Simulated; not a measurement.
# Ba2I2F2, r2SCAN: a self-consistent calculation at fixed positions

Program: an electronic-structure code (development build), plane waves with its own PAW datasets. The cell is strained, with displaced atoms. It was generated, and needn't be a real material.

## Input

Lengths are in Å, energies in eV and positions fractional. Keys for the starting density, mixing and convergence are left out.

```yaml
crystal:
  lattice:
    - [4.716272, -4.7e-05, 0.001698]
    - [-4.7e-05, 4.71563, -0.000109]
    - [0.002904, -0.000187, 8.064014]
  atoms:
    - { symbol: Ba, position: [0.243897, 0.240548, 0.178663] }
    - { symbol: Ba, position: [0.74327, 0.747171, 0.851005] }
    - { symbol: I, position: [0.261148, 0.17521, 0.628923] }
    - { symbol: I, position: [0.697347, 0.700163, 0.328944] }
    - { symbol: F, position: [0.777222, 0.250629, 0.975163] }
    - { symbol: F, position: [0.240668, 0.752908, 0.012617] }
kpoints:
  mp_grid: { grid: [4, 4, 3], shift: [0.0, 0.0, 0.5] }
magnetization:
  spin_polarized: false
scf:
  occupations: { method: gaussian, width: 0.27 }
  lower_state_search: "off"
hamiltonian:
  pseudopotentials: { kind: paw }
  xc: r2scan
basis:
  ecutwfc: 500
```

## Result

- Free energy: -28617.5109 eV per cell, -4769.5851 eV per atom (its zero depends on the PAW datasets)
- Energy extrapolated to zero smearing: -28617.5109 eV per cell
- Valence electrons: 68
- k-points at the start of the run: 26
- Spin: not polarised

Electrons near each atom are the smooth valence density's integral over a sphere (radii in Å: Ba 1.40, I 1.40, F 0.96). The spheres may overlap, only waves up to 11 Å⁻¹ are summed, and the values aren't ionic charges.

| Atom | Electrons |
|---|---|
| Ba 1 | 7.32 |
| Ba 2 | 7.33 |
| I 3 | 15.14 |
| I 4 | 15.17 |
| F 5 | 6.73 |
| F 6 | 6.73 |

Long-wave Fourier components of the smooth valence density, as the integral over the cell of the density times exp(-iG·r), in electrons:

| h k l | d, Å | Re | Im |
|---|---|---|---|
| 0 0 1 | 8.064 | 3.71 | -2.68 |
| 1 0 0 | 4.716 | -3.89 | -0.79 |
| 0 1 0 | 4.716 | 2.32 | 0.82 |
| 1 0 1 | 4.072 | 13.2 | 6.50 |
| 0 1 -1 | 4.071 | -13.2 | -4.26 |
| 0 1 1 | 4.071 | 9.35 | 10.2 |
| 1 0 -1 | 4.070 | -5.29 | 0.98 |
| 0 0 2 | 4.032 | -0.21 | -0.23 |
| 1 -1 0 | 3.335 | 17.1 | -4.95 |
| 1 1 0 | 3.335 | -15.5 | -12.4 |
| 1 -1 1 | 3.082 | -14.8 | 0.63 |
| 1 1 1 | 3.082 | 15.4 | 5.82 |
| 1 1 -1 | 3.081 | 20.5 | 3.54 |
| 1 -1 -1 | 3.081 | -22.1 | 7.56 |

This state isn't known to be the ground state.
